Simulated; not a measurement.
# Pb2Tl4Sc2S8, r2SCAN: a self-consistent calculation at fixed positions

Program: an electronic-structure code (development build), plane waves with its own PAW datasets. The cell is a known structure type with other elements put in, then strained and with its atoms displaced. It was generated, and needn't be a real material.

## Input

Lengths are in Å, energies in eV and positions fractional. Keys for the starting density, mixing and convergence are left out.

```yaml
crystal:
  lattice:
    - [0.076122, 8.33344, 0.004564]
    - [7.74106, -4.095107, 0.017022]
    - [2.207185, 0.016921, -6.417015]
  atoms:
    - { symbol: Pb, position: [0.621896, 0.997915, 0.747182] }
    - { symbol: Pb, position: [0.3751, 0.997892, 0.253348] }
    - { symbol: Tl, position: [0.62056, 0.502529, 0.762606] }
    - { symbol: Tl, position: [0.120354, 0.501476, 0.733126] }
    - { symbol: Tl, position: [0.378691, 0.508447, 0.233969] }
    - { symbol: Tl, position: [0.873766, 0.506951, 0.26296] }
    - { symbol: Sc, position: [0.120707, 0.005128, 0.742356] }
    - { symbol: Sc, position: [0.881109, 0.00484, 0.251308] }
    - { symbol: S, position: [0.202763, 0.189906, 0.997878] }
    - { symbol: S, position: [0.013655, 0.807329, 0.508062] }
    - { symbol: S, position: [0.804809, 0.816105, 0.992716] }
    - { symbol: S, position: [0.989286, 0.197039, 0.488169] }
    - { symbol: S, position: [0.449482, 0.216386, 0.534217] }
    - { symbol: S, position: [0.236442, 0.793409, 0.961327] }
    - { symbol: S, position: [0.55724, 0.79692, 0.457124] }
    - { symbol: S, position: [0.766487, 0.215675, 0.03825] }
kpoints:
  mp_grid: { grid: [3, 3, 3], shift: [0.0, 0.0, 0.5] }
magnetization:
  spin_polarized: false
scf:
  occupations: { method: fermi_dirac }
  lower_state_search: "off"
hamiltonian:
  pseudopotentials: { kind: paw }
  xc: r2scan
basis:
  ecutwfc: 500
```

## Result

- Free energy: -81219.3784 eV per cell, -5076.2111 eV per atom (its zero depends on the PAW datasets)
- Energy extrapolated to zero smearing: -81219.2588 eV per cell
- Valence electrons: 150
- k-points at the start of the run: 14
- Spin: not polarised

Electrons near each atom are the smooth valence density's integral over a sphere (radii in Å: Pb 1.40, Tl 1.40, Sc 1.40, S 1.32). The spheres may overlap, only waves up to 11 Å⁻¹ are summed, and the values aren't ionic charges.

| Atom | Electrons |
|---|---|
| Pb 1 | 11.82 |
| Pb 2 | 11.83 |
| Tl 3 | 11.14 |
| Tl 4 | 11.14 |
| Tl 5 | 11.14 |
| Tl 6 | 11.14 |
| Sc 7 | 9.50 |
| Sc 8 | 9.50 |
| S 9 | 5.29 |
| S 10 | 5.30 |
| S 11 | 5.29 |
| S 12 | 5.31 |
| S 13 | 5.24 |
| S 14 | 5.25 |
| S 15 | 5.27 |
| S 16 | 5.24 |

Long-wave Fourier components of the smooth valence density, as its integral over the cell times exp(-iG·r), in electrons:

| h k l | d, Å | Re | Im |
|---|---|---|---|
| 0 1 0 | 7.362 | 11.2 | 0.77 |
| 1 0 0 | 7.307 | 1.35 | 0.04 |
| 1 -1 0 | 7.197 | 1.19 | 0.09 |
| 0 0 1 | 6.423 | -1.02 | -0.09 |
| 0 1 1 | 5.868 | -0.45 | 0.06 |
| 1 0 1 | 5.257 | 0.01 | 0.26 |
| 1 -1 -1 | 5.221 | 0.14 | -0.38 |
| 1 0 -1 | 4.483 | 0.42 | -0.04 |
| 1 -1 1 | 4.454 | 0.12 | 0.66 |
| 1 1 0 | 4.262 | -1.55 | -0.90 |
| 0 1 -1 | 4.212 | -0.48 | 0.10 |
| 1 -2 0 | 4.196 | -2.01 | 1.09 |
| 2 -1 0 | 4.166 | -2.42 | -0.10 |
| 1 1 1 | 4.122 | 0.15 | -1.05 |

This state isn't known to be the ground state.
